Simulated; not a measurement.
# SiBO4, PBE: a self-consistent calculation at fixed positions

Program: an electronic-structure code (development build), plane waves with its own PAW datasets. The cell is a known structure type with other elements put in, then strained and with its atoms displaced. It was generated, and needn't be a real material.

## Input

Lengths are in Å, energies in eV and positions fractional. Keys for the starting density, mixing and convergence are left out.

```yaml
crystal:
  lattice:
    - [-0.138901, 4.46288, -0.07796]
    - [4.294629, -0.138901, 0.011163]
    - [2.069355, 2.221412, -3.251171]
  atoms:
    - { symbol: Si, position: [0.006328, 0.064754, 0.000656] }
    - { symbol: B, position: [0.780832, 0.236404, 0.454426] }
    - { symbol: O, position: [0.479563, 0.33699, 0.671636] }
    - { symbol: O, position: [0.74348, 0.194786, 0.197157] }
    - { symbol: O, position: [0.89626, 0.996939, 0.699442] }
    - { symbol: O, position: [0.030451, 0.606834, 0.246651] }
kpoints:
  mp_grid: { grid: [5, 5, 6], shift: [0.0, 0.0, 0.0] }
magnetization:
  spin_polarized: false
scf:
  occupations: { method: fermi_dirac }
  lower_state_search: "off"
hamiltonian:
  pseudopotentials: { kind: paw }
  xc: pbe
basis:
  ecutwfc: 420
```

## Result

- Free energy: -3060.6723 eV per cell, -510.1120 eV per atom (its zero depends on the PAW datasets)
- Energy extrapolated to zero smearing: -3060.6037 eV per cell
- Valence electrons: 31
- k-points at the start of the run: 76
- Spin: not polarised

Electrons near each atom are the smooth valence density's integral over a sphere (radii in Å: Si 1.40, B 1.15, O 0.95). The spheres may overlap, only waves up to 11 Å⁻¹ are summed, and the values aren't ionic charges.

| Atom | Electrons |
|---|---|
| Si 1 | 6.89 |
| B 2 | 5.93 |
| O 3 | 5.83 |
| O 4 | 6.25 |
| O 5 | 5.82 |
| O 6 | 5.78 |

Long-wave Fourier components of the smooth valence density, as its integral over the cell times exp(-iG·r), in electrons:

| h k l | d, Å | Re | Im |
|---|---|---|---|
| 1 0 1 | 3.724 | 4.17 | -5.80 |
| 1 0 0 | 3.602 | 5.27 | 7.78 |
| 0 1 0 | 3.574 | 1.57 | -7.70 |
| 0 1 1 | 3.562 | 3.04 | 5.95 |
| 0 0 1 | 3.216 | -2.14 | -0.92 |
| 1 -1 0 | 3.192 | -2.18 | -0.84 |
| 1 1 1 | 2.996 | -2.23 | 1.05 |
| 1 -1 1 | 2.298 | -2.24 | 12.4 |
| 1 -1 -1 | 2.234 | -2.24 | -10.2 |
| 2 0 1 | 2.227 | -7.47 | 2.39 |
| 1 1 2 | 2.216 | 2.31 | -11.7 |
| 1 1 0 | 2.169 | 5.91 | 8.94 |
| 0 2 1 | 2.144 | -8.43 | 1.38 |
| 1 0 2 | 1.960 | -0.52 | -1.76 |

This state isn't known to be the ground state.
